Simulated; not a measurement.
# Ge3, a composed functional: a self-consistent calculation at fixed positions

Program: an electronic-structure code (development build), plane waves with its own PAW datasets. The cell is a known structure type with other elements put in, then strained and with its atoms displaced. It was generated, and needn't be a real material.

## Input

Lengths are in Å, energies in eV and positions fractional. Keys for the starting density, mixing and convergence are left out.

```yaml
crystal:
  lattice:
    - [3.668331, 0.055231, 0.057734]
    - [-1.786335, 3.16825, -0.068769]
    - [0.090513, -0.072235, 5.716972]
  atoms:
    - { symbol: Ge, position: [0.957063, 0.968756, 0.013885] }
    - { symbol: Ge, position: [0.335281, 0.630369, 0.265442] }
    - { symbol: Ge, position: [0.664185, 0.298439, 0.743653] }
kpoints:
  mp_grid: { grid: [6, 6, 3], shift: [0.5, 0.0, 0.0] }
magnetization:
  spin_polarized: false
scf:
  occupations: { method: methfessel_paxton, width: 0.1057 }
  lower_state_search: "off"
hamiltonian:
  pseudopotentials: { kind: paw }
  xc: { exchange: rpbe, correlation: none }
basis:
  ecutwfc: 420
```

## Result

- Free energy: -12773.1773 eV per cell, -4257.7258 eV per atom (its zero depends on the PAW datasets)
- Energy extrapolated to zero smearing: -12773.1778 eV per cell
- Valence electrons: 42
- k-points at the start of the run: 54
- Spin: not polarised

Electrons near each atom are the smooth valence density's integral over a sphere (radii in Å: Ge 1.40). The spheres may overlap, only waves up to 11 Å⁻¹ are summed, and the values aren't ionic charges.

| Atom | Electrons |
|---|---|
| Ge 1 | 13.15 |
| Ge 2 | 12.76 |
| Ge 3 | 12.69 |

Long-wave Fourier components of the smooth valence density, as its integral over the cell times exp(-iG·r), in electrons:

| h k l | d, Å | Re | Im |
|---|---|---|---|
| 0 0 1 | 5.713 | 10.6 | -1.04 |
| 1 0 0 | 3.222 | -0.54 | 2.66 |
| 0 1 0 | 3.194 | 0.05 | -0.26 |
| 1 -1 0 | 3.138 | 0.59 | 2.85 |
| 0 0 2 | 2.857 | -9.20 | -0.58 |
| 1 0 1 | 2.825 | -6.09 | 2.11 |
| 0 1 -1 | 2.819 | -5.92 | -1.23 |
| 1 -1 1 | 2.799 | 25.5 | -4.26 |
| 1 0 -1 | 2.789 | 25.1 | 3.75 |
| 0 1 1 | 2.758 | 25.3 | 4.18 |
| 1 -1 -1 | 2.705 | -5.95 | 4.38 |
| 0 1 -2 | 2.157 | 16.3 | 5.43 |
| 1 -1 2 | 2.156 | 13.0 | -2.36 |
| 1 0 2 | 2.154 | 17.3 | 0.23 |

This state isn't known to be the ground state.
